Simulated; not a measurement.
# CuGdO2, a composed functional: a self-consistent calculation at fixed positions

Program: an electronic-structure code (development build), plane waves with its own PAW datasets. The cell is a known structure type with other elements put in, at an estimated volume. It was generated, and needn't be a real material.

## Input

Lengths are in Å, energies in eV and positions fractional. Keys for the starting density, mixing and convergence are left out.

```yaml
crystal:
  lattice:
    - [1.855281, 3.213438, 0.0]
    - [-1.855281, 3.213438, 0.0]
    - [0.0, -2.142292, 5.771982]
  atoms:
    - { symbol: Cu, position: [0.0, 0.0, 0.0], spin: 1.0 }
    - { symbol: Gd, position: [0.5, 0.5, 0.5], spin: 7.0 }
    - { symbol: O, position: [0.108, 0.108, 0.324] }
    - { symbol: O, position: [0.892, 0.892, 0.676] }
kpoints:
  mp_grid: { grid: [3, 3, 2], shift: [0, 0, 0] }
magnetization:
  spin_polarized: true
scf:
  occupations: { method: cold, width: 0.0392 }
hamiltonian:
  pseudopotentials: { kind: paw }
  xc: { exchange: pbesol, correlation: pbesol, exx: { coeff: 0.18 } }
basis:
  ecutwfc: 420
```

## Result

The hybrid ran on the mesh above. Its free energy and density were then corrected to a 6×6×3 mesh, by adding the change that a PBEsol run showed between the two meshes.

- Free energy: -16973.9058 eV per cell, -4243.4765 eV per atom (its zero depends on the PAW datasets)
- Valence electrons: 49
- k-points at the start of the run: 8
- Spin: collinear
- Total spin moment of the cell: about 7.0 μB

Electrons near each atom are the smooth valence density's integral over a sphere (radii in Å: Cu 1.40, Gd 1.40, O 0.95). The spheres may overlap, only waves up to 11 Å⁻¹ are summed, and the values aren't ionic charges. The spin moments are the program's own, from other spheres that don't overlap.

| Atom | Electrons | Spin moment, μB |
|---|---|---|
| Cu 1 | 18.84 | 0.00 |
| Gd 2 | 15.65 | 6.88 |
| O 3 | 5.70 | -0.01 |
| O 4 | 5.70 | -0.01 |

Long-wave Fourier components of the smooth valence density, as its integral over the cell times exp(-iG·r), in electrons:

| h k l | d, Å | Re | Im |
|---|---|---|---|
| 0 0 1 | 5.772 | -2.55 | 0.00 |
| 0 1 0 | 3.159 | 11.4 | 0.00 |
| 1 0 0 | 3.159 | 11.4 | 0.00 |
| 1 1 -1 | 3.159 | 11.4 | 0.00 |
| 0 1 -1 | 3.013 | 26.9 | 0.00 |
| 1 0 -1 | 3.013 | 26.9 | 0.00 |
| 1 1 0 | 3.013 | 26.9 | 0.00 |
| 0 0 2 | 2.886 | 19.2 | 0.00 |
| 0 1 1 | 2.580 | 15.2 | 0.00 |
| 1 0 1 | 2.580 | 15.2 | 0.00 |
| 1 1 -2 | 2.580 | 15.2 | 0.00 |
| 0 1 -2 | 2.356 | -2.57 | 0.00 |
| 1 0 -2 | 2.356 | -2.57 | 0.00 |
| 1 1 1 | 2.356 | -2.57 | 0.00 |

This state isn't known to be the ground state.
